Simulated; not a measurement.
# Ce, a composed functional: a self-consistent calculation at fixed positions

Program: an electronic-structure code (development build), plane waves with its own PAW datasets. The cell is a known structure type with other elements put in, then strained and with its atoms displaced. It was generated, and needn't be a real material.

## Input

Lengths are in Å, energies in eV and positions fractional. Keys for the starting density, mixing and convergence are left out.

```yaml
crystal:
  lattice:
    - [-2.314531, 2.303557, 2.298881]
    - [2.316954, -2.308947, 2.306694]
    - [2.349746, 2.344163, -2.304271]
  atoms:
    - { symbol: Ce, position: [0.029234, 0.99086, 0.933524] }
kpoints:
  mp_grid: { grid: [6, 6, 5], shift: [0.0, 0.0, 0.0] }
magnetization:
  spin_polarized: false
scf:
  occupations: { method: gaussian, width: 0.0924 }
  lower_state_search: standard
hamiltonian:
  pseudopotentials: { kind: paw }
  xc: { exchange: r2scan, correlation: pbesol }
basis:
  ecutwfc: 500
```

## Result

- Free energy: -6598.7334 eV per cell, -6598.7334 eV per atom (its zero depends on the PAW datasets)
- Energy extrapolated to zero smearing: -6598.7098 eV per cell
- Valence electrons: 12
- k-points at the start of the run: 92
- Spin: not polarised

Electrons near each atom are the smooth valence density's integral over a sphere (radii in Å: Ce 1.40). The spheres may overlap, only waves up to 11 Å⁻¹ are summed, and the values aren't ionic charges.

| Atom | Electrons |
|---|---|
| Ce 1 | 9.16 |

Long-wave Fourier components of the smooth valence density, as its integral over the cell times exp(-iG·r), in electrons:

| h k l | d, Å | Re | Im |
|---|---|---|---|
| 0 0 1 | 3.318 | 4.74 | 2.11 |
| 0 1 0 | 3.280 | 5.10 | 0.29 |
| 1 0 -1 | 3.276 | 4.21 | -2.89 |
| 0 1 -1 | 3.275 | 4.77 | -1.80 |
| 1 -1 0 | 3.268 | 4.94 | -1.21 |
| 1 0 0 | 3.268 | 5.00 | -0.93 |
| 1 -1 -1 | 2.333 | 2.25 | -1.74 |
| 1 -1 1 | 2.324 | 2.77 | 0.49 |
| 1 1 -1 | 2.303 | 2.36 | -1.43 |
| 1 0 -2 | 1.909 | 0.66 | -1.08 |
| 0 1 1 | 1.909 | 1.12 | 0.58 |
| 0 1 -2 | 1.906 | 0.89 | -0.88 |
| 1 0 1 | 1.904 | 1.21 | 0.29 |
| 1 1 -2 | 1.893 | 0.69 | -0.98 |

This state isn't known to be the ground state.
